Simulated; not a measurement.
# Ba2Ti2O6, r2SCAN: a self-consistent calculation at fixed positions

Program: an electronic-structure code (development build), plane waves with its own PAW datasets. The cell matches entry 9014492 of the Crystallography Open Database, at 1.020 times its volume per atom.

## Input

Lengths are in Å, energies in eV and positions fractional. Keys for the starting density, mixing and convergence are left out.

```yaml
crystal:
  lattice:
    - [-4.00987389, -2.85653678, 2.8666551]
    - [0.0, 0.0, 5.73331019]
    - [-4.00987389, 2.85653678, 2.8666551]
  atoms:
    - { symbol: Ba, position: [0.0, 0.0, 0.0] }
    - { symbol: Ba, position: [0.5, 0.5, 0.5] }
    - { symbol: Ti, position: [0.25, 0.267, 0.25] }
    - { symbol: Ti, position: [0.75, 0.767, 0.75] }
    - { symbol: O, position: [0.0, 0.489, 0.0] }
    - { symbol: O, position: [0.5, 0.989, 0.5] }
    - { symbol: O, position: [0.4939, 0.49843, 0.0061] }
    - { symbol: O, position: [0.9939, 0.99843, 0.5061] }
    - { symbol: O, position: [0.0061, 0.49843, 0.4939] }
    - { symbol: O, position: [0.5061, 0.99843, 0.9939] }
kpoints:
  mp_grid: { grid: [4, 4, 4], shift: [0.5, 0.0, 0.5] }
magnetization:
  spin_polarized: false
scf:
  occupations: { method: fermi_dirac, width: 0.051 }
hamiltonian:
  pseudopotentials: { kind: paw }
  xc: r2scan
basis:
  ecutwfc: 500
```

## Result

- Free energy: -20367.5655 eV per cell, -2036.7565 eV per atom (its zero depends on the PAW datasets)
- Energy extrapolated to zero smearing: -20367.5655 eV per cell
- Valence electrons: 80
- k-points at the start of the run: 17
- Spin: not polarised

Electrons near each atom are the smooth valence density's integral over a sphere (radii in Å: Ba 1.40, Ti 1.40, O 0.95). The spheres may overlap, only waves up to 11 Å⁻¹ are summed, and the values aren't ionic charges.

| Atom | Electrons |
|---|---|
| Ba 1 | 7.42 |
| Ba 2 | 7.42 |
| Ti 3 | 11.59 |
| Ti 4 | 11.59 |
| O 5 | 5.73 |
| O 6 | 5.73 |
| O 7 | 5.73 |
| O 8 | 5.73 |
| O 9 | 5.73 |
| O 10 | 5.73 |

Long-wave Fourier components of the smooth valence density, as its integral over the cell times exp(-iG·r), in electrons:

| h k l | d, Å | Re | Im |
|---|---|---|---|
| 0 1 1 | 4.047 | -17.0 | 1.96 |
| 1 1 0 | 4.047 | -17.0 | 1.96 |
| 1 0 1 | 4.010 | -17.0 | 0.00 |
| 1 2 1 | 2.867 | 10.8 | -2.13 |
| 1 0 -1 | 2.857 | 11.2 | 0.00 |
| 0 1 -1 | 2.848 | 11.0 | -2.78 |
| 1 1 2 | 2.848 | 11.0 | -2.78 |
| 1 -1 0 | 2.848 | 11.0 | 2.78 |
| 2 1 1 | 2.848 | 11.0 | -2.78 |
| 0 2 0 | 2.332 | 14.6 | 3.79 |
| 2 2 2 | 2.332 | 14.6 | 3.79 |
| 0 0 2 | 2.327 | 14.3 | 0.00 |
| 2 0 0 | 2.327 | 14.3 | 0.00 |
| 0 2 2 | 2.023 | 29.9 | -0.91 |

This state isn't known to be the ground state.
